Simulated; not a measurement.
# NiSbDy, PBE: a self-consistent calculation at fixed positions

Program: an electronic-structure code (development build), plane waves with its own PAW datasets. The cell matches entry 1524279 of the Crystallography Open Database, at 1.014 times its volume per atom.

## Input

Lengths are in Å, energies in eV and positions fractional. Keys for the starting density, mixing and convergence are left out.

```yaml
crystal:
  lattice:
    - [0.0, 3.16907, 3.16907]
    - [3.16907, 0.0, 3.16907]
    - [3.16907, 3.16907, 0.0]
  atoms:
    - { symbol: Ni, position: [0.25, 0.25, 0.25] }
    - { symbol: Sb, position: [0.0, 0.0, 0.0] }
    - { symbol: Dy, position: [0.5, 0.5, 0.5] }
kpoints:
  mp_grid: { grid: [5, 5, 5], shift: [0.0, 0.0, 0.0] }
magnetization:
  spin_polarized: false
scf:
  occupations: { method: fermi_dirac, width: 0.0118 }
  lower_state_search: "off"
hamiltonian:
  pseudopotentials: { kind: paw }
  xc: pbe
basis:
  ecutwfc: 420
```

## Result

- Free energy: -22927.7633 eV per cell, -7642.5878 eV per atom (its zero depends on the PAW datasets)
- Energy extrapolated to zero smearing: -22927.7533 eV per cell
- Valence electrons: 53
- k-points at the start of the run: 10
- Spin: not polarised

Electrons near each atom are the smooth valence density's integral over a sphere (radii in Å: Ni 1.38, Sb 1.40, Dy 1.40). The spheres may overlap, only waves up to 11 Å⁻¹ are summed, and the values aren't ionic charges.

| Atom | Electrons |
|---|---|
| Ni 1 | 17.76 |
| Sb 2 | 13.26 |
| Dy 3 | 18.03 |

Long-wave Fourier components of the smooth valence density, as its integral over the cell times exp(-iG·r), in electrons:

| h k l | d, Å | Re | Im |
|---|---|---|---|
| 1 1 1 | 3.659 | -4.05 | 14.8 |
| 0 0 1 | 3.659 | -4.05 | -14.8 |
| 0 1 0 | 3.659 | -4.05 | -14.8 |
| 1 0 0 | 3.659 | -4.05 | -14.8 |
| 0 1 1 | 3.169 | 8.44 | 0.00 |
| 1 0 1 | 3.169 | 8.44 | 0.00 |
| 1 1 0 | 3.169 | 8.44 | 0.00 |
| 0 1 -1 | 2.241 | 27.9 | 0.00 |
| 1 0 -1 | 2.241 | 27.9 | 0.00 |
| 1 1 2 | 2.241 | 27.9 | 0.00 |
| 1 2 1 | 2.241 | 27.9 | 0.00 |
| 1 -1 0 | 2.241 | 27.9 | 0.00 |
| 2 1 1 | 2.241 | 27.9 | 0.00 |
| 0 1 2 | 1.911 | -2.67 | 10.0 |

A later search on this cell and these settings reached a state 1.7 meV per atom lower, so the state above isn't the ground state.
